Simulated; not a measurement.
# S4Cu4Sb2, LDA: a self-consistent calculation at fixed positions

Program: an electronic-structure code (development build), plane waves with its own PAW datasets. The cell is a known structure type with other elements put in, at an estimated volume. It was generated, and needn't be a real material.

## Input

Lengths are in Å, energies in eV and positions fractional. Keys for the starting density, mixing and convergence are left out.

```yaml
crystal:
  lattice:
    - [6.4642589, 0.0, 0.0]
    - [0.0, 3.16033886, 0.0]
    - [-2.47379192, 0.0, 8.95479493]
  atoms:
    - { symbol: S, position: [0.2783, 0.25, 0.9891] }
    - { symbol: S, position: [0.7217, 0.75, 0.0109] }
    - { symbol: Cu, position: [0.6645, 0.25, 0.4802] }
    - { symbol: Cu, position: [0.3355, 0.75, 0.5198] }
    - { symbol: Sb, position: [0.9971, 0.25, 0.3378] }
    - { symbol: Sb, position: [0.0029, 0.75, 0.6622] }
    - { symbol: S, position: [0.526, 0.25, 0.6933] }
    - { symbol: S, position: [0.474, 0.75, 0.3067] }
    - { symbol: Cu, position: [0.8943, 0.25, 0.8857] }
    - { symbol: Cu, position: [0.1057, 0.75, 0.1143] }
kpoints:
  mp_grid: { grid: [3, 6, 2], shift: [0.0, 0.5, 0.0] }
magnetization:
  spin_polarized: false
scf:
  occupations: { method: fermi_dirac }
  lower_state_search: "off"
hamiltonian:
  pseudopotentials: { kind: paw }
  xc: lda
basis:
  ecutwfc: 420
```

## Result

- Free energy: -42371.0408 eV per cell, -4237.1041 eV per atom (its zero depends on the PAW datasets)
- Energy extrapolated to zero smearing: -42370.9442 eV per cell
- Valence electrons: 130
- k-points at the start of the run: 12
- Spin: not polarised

Electrons near each atom are the smooth valence density's integral over a sphere (radii in Å: S 1.32, Cu 1.40, Sb 1.40). The spheres may overlap, only waves up to 11 Å⁻¹ are summed, and the values aren't ionic charges.

| Atom | Electrons |
|---|---|
| S 1 | 5.11 |
| S 2 | 5.11 |
| Cu 3 | 18.69 |
| Cu 4 | 18.69 |
| Sb 5 | 12.94 |
| Sb 6 | 12.94 |
| S 7 | 5.22 |
| S 8 | 5.22 |
| Cu 9 | 18.62 |
| Cu 10 | 18.62 |

Long-wave Fourier components of the smooth valence density, as its integral over the cell times exp(-iG·r), in electrons:

| h k l | d, Å | Re | Im |
|---|---|---|---|
| 0 0 1 | 8.955 | -16.2 | 0.00 |
| 1 0 0 | 6.231 | 24.0 | 0.00 |
| 1 0 -1 | 5.904 | 37.8 | 0.00 |
| 1 0 1 | 4.575 | 15.8 | 0.00 |
| 0 0 2 | 4.477 | 28.4 | 0.00 |
| 1 0 -2 | 4.205 | 7.16 | 0.00 |
| 1 0 2 | 3.249 | -40.3 | 0.00 |
| 2 0 -1 | 3.221 | 22.8 | 0.00 |
| 2 0 0 | 3.115 | 11.3 | 0.00 |
| 1 0 -3 | 3.024 | 17.9 | 0.00 |
| 0 0 3 | 2.985 | -16.1 | 0.00 |
| 0 1 1 | 2.980 | 5.67 | 0.00 |
| 0 1 -1 | 2.980 | -5.67 | 0.00 |
| 2 0 -2 | 2.952 | -5.10 | 0.00 |

This state isn't known to be the ground state.
